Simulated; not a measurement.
# TiSr2N2, r2SCANh: a self-consistent calculation at fixed positions

Program: an electronic-structure code (development build), plane waves with its own PAW datasets. The cell is a known structure type with other elements put in, at an estimated volume. It was generated, and needn't be a real material.

## Input

Lengths are in Å, energies in eV and positions fractional. Keys for the starting density, mixing and convergence are left out.

```yaml
crystal:
  lattice:
    - [0.0, 3.78637875, 0.0]
    - [3.78637875, 0.0, 0.0]
    - [1.89318887, 1.89318887, -6.68747313]
  atoms:
    - { symbol: Ti, position: [0.0, 0.0, 0.0], spin: 1.0 }
    - { symbol: Sr, position: [0.336, 0.336, 0.328] }
    - { symbol: Sr, position: [0.664, 0.664, 0.672] }
    - { symbol: "N", position: [0.1455, 0.1455, 0.709] }
    - { symbol: "N", position: [0.8545, 0.8545, 0.291] }
kpoints:
  mp_grid: { grid: [5, 5, 3], shift: [0, 0, 0] }
magnetization:
  spin_polarized: true
scf:
  occupations: { method: gaussian, width: 0.0138 }
hamiltonian:
  pseudopotentials: { kind: paw }
  xc: r2scanh
basis:
  ecutwfc: 500
```

## Result

- Free energy: -10387.1619 eV per cell, -2077.4324 eV per atom (its zero depends on the PAW datasets)
- Energy extrapolated to zero smearing: -10387.1619 eV per cell
- Valence electrons: 42
- k-points at the start of the run: 24
- Spin: collinear
- Total spin moment of the cell: about 1.0 μB

Electrons near each atom are the smooth valence density's integral over a sphere (radii in Å: Ti 1.40, Sr 1.40, N 1.02). The spheres may overlap, only waves up to 11 Å⁻¹ are summed, and the values aren't ionic charges. The spin moments are the program's own, from other spheres that don't overlap.

| Atom | Electrons | Spin moment, μB |
|---|---|---|
| Ti 1 | 11.12 | 0.47 |
| Sr 2 | 8.14 | 0.01 |
| Sr 3 | 8.14 | 0.01 |
| N 4 | 4.84 | -0.02 |
| N 5 | 4.84 | -0.02 |

Long-wave Fourier components of the smooth valence density, as its integral over the cell times exp(-iG·r), in electrons:

| h k l | d, Å | Re | Im |
|---|---|---|---|
| 0 0 1 | 6.688 | 0.35 | 0.00 |
| 0 1 0 | 3.643 | 7.40 | 0.00 |
| 0 1 1 | 3.643 | 7.40 | 0.00 |
| 1 0 0 | 3.643 | 7.40 | 0.00 |
| 1 0 1 | 3.643 | 7.40 | 0.00 |
| 0 0 2 | 3.344 | -5.05 | 0.00 |
| 0 1 2 | 2.886 | 9.55 | 0.00 |
| 0 1 -1 | 2.886 | 9.55 | 0.00 |
| 1 0 2 | 2.886 | 9.55 | 0.00 |
| 1 0 -1 | 2.886 | 9.55 | 0.00 |
| 1 -1 0 | 2.677 | 21.0 | 0.00 |
| 1 1 1 | 2.677 | 21.0 | 0.00 |
| 1 1 0 | 2.486 | 1.19 | 0.00 |
| 1 1 2 | 2.486 | 1.19 | 0.00 |

This state isn't known to be the ground state. A hybrid can settle in a wrong state on a partly filled d or f shell, so these values are doubtful.
